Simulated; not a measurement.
# SbMn3C, a composed functional: a self-consistent calculation at fixed positions

Program: an electronic-structure code (development build), plane waves with its own PAW datasets. The cell is a known structure type with other elements put in, then strained and with its atoms displaced. It was generated, and needn't be a real material.

## Input

Lengths are in Å, energies in eV and positions fractional. Keys for the starting density, mixing and convergence are left out.

```yaml
crystal:
  lattice:
    - [4.092991, 0.031629, -0.01002]
    - [0.031629, 4.27572, -0.081857]
    - [-0.01002, -0.081857, 4.086629]
  atoms:
    - { symbol: Sb, position: [0.976064, 0.98215, 0.954142] }
    - { symbol: Mn, position: [0.986178, 0.483072, 0.462586] }
    - { symbol: Mn, position: [0.548295, 0.015561, 0.4738] }
    - { symbol: Mn, position: [0.481511, 0.511832, 0.000676] }
    - { symbol: C, position: [0.469414, 0.516082, 0.573699] }
kpoints:
  mp_grid: { grid: [5, 4, 5], shift: [0.0, 0.5, 0.5] }
magnetization:
  spin_polarized: false
scf:
  occupations: { method: fermi_dirac }
  lower_state_search: "off"
hamiltonian:
  pseudopotentials: { kind: paw }
  xc: { exchange: r2scan, correlation: pbe }
basis:
  ecutwfc: 500
```

## Result

- Free energy: -18456.3936 eV per cell, -3691.2787 eV per atom (its zero depends on the PAW datasets)
- Energy extrapolated to zero smearing: -18456.2531 eV per cell
- Valence electrons: 64
- k-points at the start of the run: 50
- Spin: not polarised

Electrons near each atom are the smooth valence density's integral over a sphere (radii in Å: Sb 1.40, Mn 1.40, C 1.06). The spheres may overlap, only waves up to 11 Å⁻¹ are summed, and the values aren't ionic charges.

| Atom | Electrons |
|---|---|
| Sb 1 | 13.10 |
| Mn 2 | 14.58 |
| Mn 3 | 14.50 |
| Mn 4 | 14.89 |
| C 5 | 3.99 |

Long-wave Fourier components of the smooth valence density, as its integral over the cell times exp(-iG·r), in electrons:

| h k l | d, Å | Re | Im |
|---|---|---|---|
| 0 1 0 | 4.273 | -4.23 | -0.04 |
| 1 0 0 | 4.093 | -3.67 | 4.39 |
| 0 0 1 | 4.084 | -3.83 | -0.42 |
| 0 1 -1 | 3.012 | 0.79 | 1.44 |
| 1 1 0 | 2.978 | 1.46 | 5.06 |
| 1 -1 0 | 2.934 | 0.63 | 5.33 |
| 1 0 -1 | 2.897 | -0.84 | -4.11 |
| 0 1 1 | 2.896 | -0.93 | 5.66 |
| 1 0 1 | 2.885 | 0.24 | -2.82 |
| 1 1 -1 | 2.442 | 31.3 | -6.00 |
| 1 -1 1 | 2.410 | 31.3 | 5.80 |
| 1 1 1 | 2.372 | 29.6 | 6.24 |
| 1 -1 -1 | 2.357 | 30.7 | -6.63 |
| 0 2 0 | 2.136 | 31.1 | 0.05 |

This state isn't known to be the ground state.
